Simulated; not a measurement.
# Se4Na4K4, r2SCAN: a self-consistent calculation at fixed positions

Program: an electronic-structure code (development build), plane waves with its own PAW datasets. The cell is strained, with displaced atoms. It was generated, and needn't be a real material.

## Input

Lengths are in Å, energies in eV and positions fractional. Keys for the starting density, mixing and convergence are left out.

```yaml
crystal:
  lattice:
    - [7.994322, 0.065523, -0.086652]
    - [0.039144, 4.797282, 0.108327]
    - [-0.092971, 0.194547, 8.793936]
  atoms:
    - { symbol: Se, position: [0.221832, 0.257844, 0.398553] }
    - { symbol: Se, position: [0.281878, 0.753369, 0.899175] }
    - { symbol: Se, position: [0.729459, 0.251516, 0.107447] }
    - { symbol: Se, position: [0.777307, 0.751267, 0.598549] }
    - { symbol: Na, position: [0.352428, 0.239556, 0.079098] }
    - { symbol: Na, position: [0.146178, 0.751854, 0.577517] }
    - { symbol: Na, position: [0.853068, 0.246163, 0.42587] }
    - { symbol: Na, position: [0.652895, 0.749964, 0.92026] }
    - { symbol: K, position: [0.485683, 0.236972, 0.688512] }
    - { symbol: K, position: [0.014473, 0.751745, 0.185224] }
    - { symbol: K, position: [0.990483, 0.259199, 0.816146] }
    - { symbol: K, position: [0.512409, 0.754185, 0.311579] }
kpoints:
  mp_grid: { grid: [3, 4, 2], shift: [0.0, 0.5, 0.0] }
magnetization:
  spin_polarized: false
scf:
  occupations: { method: gaussian, width: 0.0386 }
  lower_state_search: "off"
hamiltonian:
  pseudopotentials: { kind: paw }
  xc: r2scan
basis:
  ecutwfc: 500
```

## Result

- Free energy: -34052.5516 eV per cell, -2837.7126 eV per atom (its zero depends on the PAW datasets)
- Energy extrapolated to zero smearing: -34052.5516 eV per cell
- Valence electrons: 136
- k-points at the start of the run: 12
- Spin: not polarised

Electrons near each atom are the smooth valence density's integral over a sphere (radii in Å: Se 1.40, Na 1.40, K 1.40). The spheres may overlap, only waves up to 11 Å⁻¹ are summed, and the values aren't ionic charges.

| Atom | Electrons |
|---|---|
| Se 1 | 15.05 |
| Se 2 | 15.06 |
| Se 3 | 15.05 |
| Se 4 | 15.05 |
| Na 5 | 8.27 |
| Na 6 | 8.27 |
| Na 7 | 8.28 |
| Na 8 | 8.26 |
| K 9 | 7.83 |
| K 10 | 7.83 |
| K 11 | 7.83 |
| K 12 | 7.82 |

Long-wave Fourier components of the smooth valence density, as the integral over the cell of the density times exp(-iG·r), in electrons:

| h k l | d, Å | Re | Im |
|---|---|---|---|
| 0 0 1 | 8.786 | -0.30 | -0.59 |
| 1 0 0 | 7.992 | 0.62 | 0.05 |
| 1 0 -1 | 5.978 | -13.8 | 0.05 |
| 1 0 1 | 5.848 | -13.0 | -0.85 |
| 0 1 0 | 4.793 | 0.79 | 0.07 |
| 0 0 2 | 4.393 | 13.9 | -0.21 |
| 0 1 1 | 4.290 | -21.7 | 0.55 |
| 1 1 0 | 4.142 | -1.50 | -0.83 |
| 0 1 -1 | 4.130 | 22.2 | -0.15 |
| 1 -1 0 | 4.080 | -0.98 | 0.75 |
| 2 0 0 | 3.996 | -32.5 | 1.51 |
| 1 0 -2 | 3.886 | -26.3 | 0.55 |
| 1 0 2 | 3.814 | 28.3 | -0.74 |
| 1 1 1 | 3.787 | 20.0 | -2.95 |

This state isn't known to be the ground state.
